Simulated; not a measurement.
# CdH, r2SCAN: a self-consistent calculation at fixed positions

Program: an electronic-structure code (development build), plane waves with its own PAW datasets. The cell is a known structure type with other elements put in, at an estimated volume. It was generated, and needn't be a real material.

## Input

Lengths are in Å, energies in eV and positions fractional. Keys for the starting density, mixing and convergence are left out.

```yaml
crystal:
  lattice:
    - [3.198931, 0.0, 0.0]
    - [0.0, 3.198931, 0.0]
    - [0.0, 0.0, 3.198931]
  atoms:
    - { symbol: Cd, position: [0.5, 0.5, 0.5] }
    - { symbol: H, position: [0.0, 0.0, 0.0] }
kpoints:
  mp_grid: { grid: [6, 6, 6], shift: [0.5, 0.5, 0.5] }
magnetization:
  spin_polarized: false
scf:
  occupations: { method: fermi_dirac }
  lower_state_search: "off"
hamiltonian:
  pseudopotentials: { kind: paw }
  xc: r2scan
basis:
  ecutwfc: 500
```

## Result

- Free energy: -8282.6085 eV per cell, -4141.3042 eV per atom (its zero depends on the PAW datasets)
- Energy extrapolated to zero smearing: -8282.5998 eV per cell
- Valence electrons: 21
- k-points at the start of the run: 10
- Spin: not polarised

Electrons near each atom are the smooth valence density's integral over a sphere (radii in Å: Cd 1.40, H 0.66). The spheres may overlap, only waves up to 11 Å⁻¹ are summed, and the values aren't ionic charges.

| Atom | Electrons |
|---|---|
| Cd 1 | 18.54 |
| H 2 | 0.51 |

Long-wave Fourier components of the smooth valence density, as its integral over the cell times exp(-iG·r), in electrons:

| h k l | d, Å | Re | Im |
|---|---|---|---|
| 0 0 1 | 3.199 | -13.3 | 0.00 |
| 0 1 0 | 3.199 | -13.3 | 0.00 |
| 1 0 0 | 3.199 | -13.3 | 0.00 |
| 0 1 1 | 2.262 | 11.1 | 0.00 |
| 0 1 -1 | 2.262 | 11.1 | 0.00 |
| 1 0 1 | 2.262 | 11.1 | 0.00 |
| 1 0 -1 | 2.262 | 11.1 | 0.00 |
| 1 1 0 | 2.262 | 11.1 | 0.00 |
| 1 -1 0 | 2.262 | 11.1 | 0.00 |
| 1 1 1 | 1.847 | -8.07 | 0.00 |
| 1 1 -1 | 1.847 | -8.07 | 0.00 |
| 1 -1 1 | 1.847 | -8.07 | 0.00 |
| 1 -1 -1 | 1.847 | -8.07 | 0.00 |
| 0 0 2 | 1.599 | 6.89 | 0.00 |

This state isn't known to be the ground state.
